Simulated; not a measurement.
# Mo2Al2B2, PBE: a self-consistent calculation at fixed positions

Program: an electronic-structure code (development build), plane waves with its own PAW datasets. The cell is strained, with displaced atoms. It was generated, and needn't be a real material.

## Input

Lengths are in Å, energies in eV and positions fractional. Keys for the starting density, mixing and convergence are left out.

```yaml
crystal:
  lattice:
    - [3.237149, 0.001595, 0.000379]
    - [1.615103, -7.043195, 0.001156]
    - [-0.000366, 0.000429, -3.126372]
  atoms:
    - { symbol: Mo, position: [0.092351, 0.817457, 0.761739] }
    - { symbol: Mo, position: [0.903006, 0.183702, 0.260883] }
    - { symbol: Al, position: [0.319641, 0.39305, 0.746269] }
    - { symbol: Al, position: [0.711039, 0.610535, 0.249832] }
    - { symbol: B, position: [0.484546, 0.065071, 0.742684] }
    - { symbol: B, position: [0.527258, 0.92641, 0.252715] }
kpoints:
  mp_grid: { grid: [6, 3, 6], shift: [0.5, 0.5, 0.5] }
magnetization:
  spin_polarized: false
scf:
  occupations: { method: fermi_dirac }
  lower_state_search: "off"
hamiltonian:
  pseudopotentials: { kind: paw }
  xc: pbe
basis:
  ecutwfc: 420
```

## Result

- Free energy: -11301.4325 eV per cell, -1883.5721 eV per atom (its zero depends on the PAW datasets)
- Energy extrapolated to zero smearing: -11301.4067 eV per cell
- Valence electrons: 40
- k-points at the start of the run: 54
- Spin: not polarised

Electrons near each atom are the smooth valence density's integral over a sphere (radii in Å: Mo 1.40, Al 1.40, B 1.15). The spheres may overlap, only waves up to 11 Å⁻¹ are summed, and the values aren't ionic charges.

| Atom | Electrons |
|---|---|
| Mo 1 | 12.96 |
| Mo 2 | 12.90 |
| Al 3 | 2.49 |
| Al 4 | 2.53 |
| B 5 | 3.19 |
| B 6 | 3.20 |

Long-wave Fourier components of the smooth valence density, as the integral over the cell of the density times exp(-iG·r), in electrons:

| h k l | d, Å | Re | Im |
|---|---|---|---|
| 0 1 0 | 7.044 | 11.3 | 0.13 |
| 0 2 0 | 3.522 | -9.46 | 0.20 |
| 1 0 0 | 3.156 | 10.1 | 0.36 |
| 1 1 0 | 3.154 | 10.6 | 0.25 |
| 0 0 1 | 3.126 | -0.07 | 0.00 |
| 0 1 -1 | 2.858 | 11.7 | 0.92 |
| 0 1 1 | 2.857 | -11.8 | 1.07 |
| 1 -1 0 | 2.667 | -3.82 | 0.02 |
| 1 2 0 | 2.664 | -3.03 | -0.11 |
| 0 3 0 | 2.348 | -10.2 | 0.15 |
| 0 2 -1 | 2.338 | 7.03 | 0.47 |
| 0 2 1 | 2.338 | -7.13 | 0.75 |
| 1 0 -1 | 2.221 | -5.85 | -0.51 |
| 1 1 -1 | 2.221 | 5.93 | 0.43 |

This state isn't known to be the ground state.
